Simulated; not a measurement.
# Bi2Br2N2H6F, PBE: a self-consistent calculation at fixed positions

Program: an electronic-structure code (development build), plane waves with its own PAW datasets. The cell is a crystal's, with a point defect. It was generated, and needn't be a real material.

## Input

Lengths are in Å, energies in eV and positions fractional. Keys for the starting density, mixing and convergence are left out.

```yaml
crystal:
  lattice:
    - [4.518693, 0.040666, -0.111157]
    - [0.056958, 6.207049, 0.057053]
    - [-1.134696, 0.056458, 7.200405]
  atoms:
    - { symbol: Bi, position: [0.705346, 0.240146, 0.040417] }
    - { symbol: Bi, position: [0.343477, 0.763336, 0.964557] }
    - { symbol: Br, position: [0.025739, 0.250209, 0.767413] }
    - { symbol: Br, position: [0.9515, 0.750705, 0.226718] }
    - { symbol: "N", position: [0.441067, 0.265388, 0.282774] }
    - { symbol: "N", position: [0.519724, 0.749611, 0.689665] }
    - { symbol: H, position: [0.640839, 0.254253, 0.433239] }
    - { symbol: H, position: [0.372341, 0.738281, 0.554022] }
    - { symbol: H, position: [0.331525, 0.390702, 0.311555] }
    - { symbol: H, position: [0.677876, 0.913774, 0.709934] }
    - { symbol: H, position: [0.656647, 0.620433, 0.680694] }
    - { symbol: H, position: [0.329133, 0.075198, 0.314259] }
    - { symbol: F, position: [0.575555, 0.541585, 0.464772] }
kpoints:
  mp_grid: { grid: [4, 3, 3], shift: [0.5, 0.5, 0.0] }
magnetization:
  spin_polarized: false
scf:
  occupations: { method: fermi_dirac }
  lower_state_search: "off"
hamiltonian:
  pseudopotentials: { kind: paw }
  xc: pbe
basis:
  ecutwfc: 420
```

## Result

- Free energy: -32029.2663 eV per cell, -2463.7897 eV per atom (its zero depends on the PAW datasets)
- Energy extrapolated to zero smearing: -32029.2235 eV per cell
- Valence electrons: 67
- k-points at the start of the run: 18
- Spin: not polarised

Electrons near each atom are the smooth valence density's integral over a sphere (radii in Å: Bi 1.40, Br 1.40, N 1.02, H 0.66, F 0.96). The spheres may overlap, only waves up to 11 Å⁻¹ are summed, and the values aren't ionic charges.

| Atom | Electrons |
|---|---|
| Bi 1 | 12.73 |
| Bi 2 | 12.72 |
| Br 3 | 6.08 |
| Br 4 | 6.04 |
| N 5 | 5.11 |
| N 6 | 5.26 |
| H 7 | 0.59 |
| H 8 | 0.81 |
| H 9 | 1.06 |
| H 10 | 0.64 |
| H 11 | 0.97 |
| H 12 | 0.59 |
| F 13 | 6.71 |

Long-wave Fourier components of the smooth valence density, as its integral over the cell times exp(-iG·r), in electrons:

| h k l | d, Å | Re | Im |
|---|---|---|---|
| 0 0 1 | 7.169 | 14.7 | -2.17 |
| 0 1 0 | 6.205 | -5.06 | 1.79 |
| 0 1 1 | 4.737 | 2.51 | -0.34 |
| 0 1 -1 | 4.649 | 13.4 | -3.96 |
| 1 0 0 | 4.446 | -16.2 | 3.99 |
| 1 0 -1 | 4.126 | -1.43 | -2.11 |
| 1 1 0 | 3.651 | 17.0 | -7.08 |
| 0 0 2 | 3.585 | 7.53 | 0.83 |
| 1 -1 0 | 3.578 | -6.86 | 1.84 |
| 1 0 1 | 3.506 | 4.72 | -0.66 |
| 1 1 -1 | 3.449 | -5.34 | 2.78 |
| 1 -1 -1 | 3.422 | -5.28 | 5.17 |
| 0 1 2 | 3.130 | -4.87 | -0.03 |
| 0 2 0 | 3.103 | -24.4 | -1.82 |

This state isn't known to be the ground state.
